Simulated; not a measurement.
# Ag5Ba2TbS6, a composed functional: a self-consistent calculation at fixed positions

Program: an electronic-structure code (development build), plane waves with its own PAW datasets. The cell is a known structure type with other elements put in, at an estimated volume. It was generated, and needn't be a real material.

## Input

Lengths are in Å, energies in eV and positions fractional. Keys for the starting density, mixing and convergence are left out.

```yaml
crystal:
  lattice:
    - [0.0, 4.189768, 0.0]
    - [6.889984, -2.094884, 0.0]
    - [0.931508, 0.0, -11.069855]
  atoms:
    - { symbol: Ag, position: [0.01946, 0.03892, 0.7454] }
    - { symbol: Ag, position: [0.98054, 0.96108, 0.2546] }
    - { symbol: Ag, position: [0.0, 0.0, 0.0] }
    - { symbol: Ba, position: [0.25106, 0.50212, 0.29239] }
    - { symbol: Ba, position: [0.74894, 0.49788, 0.70761] }
    - { symbol: Tb, position: [0.5, 0.0, 0.5] }
    - { symbol: S, position: [0.157, 0.314, 0.8984] }
    - { symbol: S, position: [0.843, 0.686, 0.1016] }
    - { symbol: S, position: [0.1336, 0.2672, 0.5515] }
    - { symbol: S, position: [0.8664, 0.7328, 0.4485] }
    - { symbol: Ag, position: [0.3505, 0.701, 0.96514] }
    - { symbol: Ag, position: [0.6495, 0.299, 0.03486] }
    - { symbol: S, position: [0.4136, 0.8272, 0.7437] }
    - { symbol: S, position: [0.5864, 0.1728, 0.2563] }
kpoints:
  mp_grid: { grid: [5, 3, 2], shift: [0.0, 0.0, 0.0] }
magnetization:
  spin_polarized: false
scf:
  occupations: { method: fermi_dirac }
  lower_state_search: "off"
hamiltonian:
  pseudopotentials: { kind: paw }
  xc: { exchange: { b88: 0.87, slater: 0.13 }, correlation: pbe }
basis:
  ecutwfc: 420
```

## Result

- Free energy: -65125.1600 eV per cell, -4651.7971 eV per atom (its zero depends on the PAW datasets)
- Energy extrapolated to zero smearing: -65124.6990 eV per cell
- Valence electrons: 170
- k-points at the start of the run: 16
- Spin: not polarised

Electrons near each atom are the smooth valence density's integral over a sphere (radii in Å: Ag 1.40, Ba 1.40, Tb 1.40, S 1.32). The spheres may overlap, only waves up to 11 Å⁻¹ are summed, and the values aren't ionic charges.

| Atom | Electrons |
|---|---|
| Ag 1 | 18.10 |
| Ag 2 | 18.10 |
| Ag 3 | 18.21 |
| Ba 4 | 7.37 |
| Ba 5 | 7.37 |
| Tb 6 | 16.76 |
| S 7 | 5.40 |
| S 8 | 5.40 |
| S 9 | 5.33 |
| S 10 | 5.33 |
| Ag 11 | 18.04 |
| Ag 12 | 18.04 |
| S 13 | 5.36 |
| S 14 | 5.36 |

Long-wave Fourier components of the smooth valence density, as its integral over the cell times exp(-iG·r), in electrons:

| h k l | d, Å | Re | Im |
|---|---|---|---|
| 0 0 1 | 11.070 | 28.1 | 0.00 |
| 0 1 0 | 6.866 | 41.5 | 0.00 |
| 0 1 1 | 6.067 | -7.57 | 0.00 |
| 0 1 -1 | 5.627 | -9.71 | 0.00 |
| 0 0 2 | 5.535 | 18.4 | 0.00 |
| 0 1 2 | 4.497 | -14.2 | 0.00 |
| 0 1 -2 | 4.143 | 5.64 | 0.00 |
| 1 0 0 | 4.007 | 15.7 | 0.00 |
| 1 -1 0 | 4.007 | 15.7 | 0.00 |
| 1 0 1 | 3.798 | 17.6 | 0.00 |
| 1 -1 -1 | 3.798 | 17.6 | 0.00 |
| 1 0 -1 | 3.739 | 0.78 | 0.00 |
| 1 -1 1 | 3.739 | 0.78 | 0.00 |
| 0 0 3 | 3.690 | 27.3 | 0.00 |

This state isn't known to be the ground state.
